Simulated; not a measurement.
# CaF6Ti, r2SCAN with spin-orbit coupling: a self-consistent calculation at fixed positions

Program: an electronic-structure code (development build), plane waves with its own PAW datasets. The cell is strained, with displaced atoms. It was generated, and needn't be a real material.

## Input

Lengths are in Å, energies in eV and positions fractional. Keys for the starting density, mixing and convergence are left out.

```yaml
crystal:
  lattice:
    - [2.87668, 1.600233, 4.734423]
    - [-2.907804, 1.680721, 4.725026]
    - [-2.822538, -4.990586, 0.033976]
  atoms:
    - { symbol: Ca, position: [0.006589, 0.491307, 0.508353] }
    - { symbol: F, position: [0.483844, 0.722462, 0.225233] }
    - { symbol: F, position: [0.911413, 0.276425, 0.657354] }
    - { symbol: F, position: [0.940194, 0.224727, 0.234598] }
    - { symbol: F, position: [0.519939, 0.310339, 0.758026] }
    - { symbol: F, position: [0.045083, 0.762482, 0.780549] }
    - { symbol: F, position: [0.114771, 0.73046, 0.316336] }
    - { symbol: Ti, position: [0.01249, 0.999666, 0.007389], spin: 1, spin_axis: [-0.49228, -0.87042, 0.00593] }
kpoints:
  mp_grid: { grid: [4, 4, 4], shift: [0.0, 0.5, 0.0] }
magnetization:
  noncollinear: true
  spin_orbit: true
scf:
  occupations: { method: cold, width: 0.0757 }
hamiltonian:
  pseudopotentials: { kind: paw_fr }
  xc: r2scan
basis:
  ecutwfc: 500
```

## Result

- Free energy: -9193.8352 eV per cell, -1149.2294 eV per atom (its zero depends on the PAW datasets)
- Energy extrapolated to zero smearing: -9193.8352 eV per cell
- Valence electrons: 64
- k-points at the start of the run: 64
- Spin: spinor wavefunctions, with every site's spin moment under 0.01 μB

Electrons near each atom are the smooth valence density's integral over a sphere (radii in Å: Ca 1.40, F 0.96, Ti 1.40). The spheres may overlap, only waves up to 11 Å⁻¹ are summed, and the values aren't ionic charges.

| Atom | Electrons |
|---|---|
| Ca 1 | 8.90 |
| F 2 | 6.73 |
| F 3 | 6.76 |
| F 4 | 6.74 |
| F 5 | 6.71 |
| F 6 | 6.74 |
| F 7 | 6.71 |
| Ti 8 | 11.23 |

Long-wave Fourier components of the smooth valence density, as its integral over the cell times exp(-iG·r), in electrons:

| h k l | d, Å | Re | Im |
|---|---|---|---|
| 0 0 1 | 4.764 | -1.48 | -0.51 |
| 0 1 0 | 4.764 | -2.30 | 0.05 |
| 1 1 0 | 4.742 | 18.3 | -1.49 |
| 1 0 -1 | 4.671 | 1.09 | -0.89 |
| 1 0 0 | 4.151 | 24.8 | -1.07 |
| 1 1 -1 | 4.077 | 26.6 | 2.13 |
| 0 1 1 | 4.075 | 26.5 | -0.12 |
| 0 1 -1 | 2.936 | 3.82 | 4.52 |
| 1 1 1 | 2.925 | -0.20 | -0.92 |
| 1 2 0 | 2.898 | 1.53 | -1.87 |
| 1 -1 -1 | 2.891 | 1.32 | -2.95 |
| 2 1 -1 | 2.882 | 2.64 | 5.06 |
| 1 0 -2 | 2.866 | 2.38 | 0.19 |
| 1 0 1 | 2.513 | -5.42 | -0.41 |

This state isn't known to be the ground state.
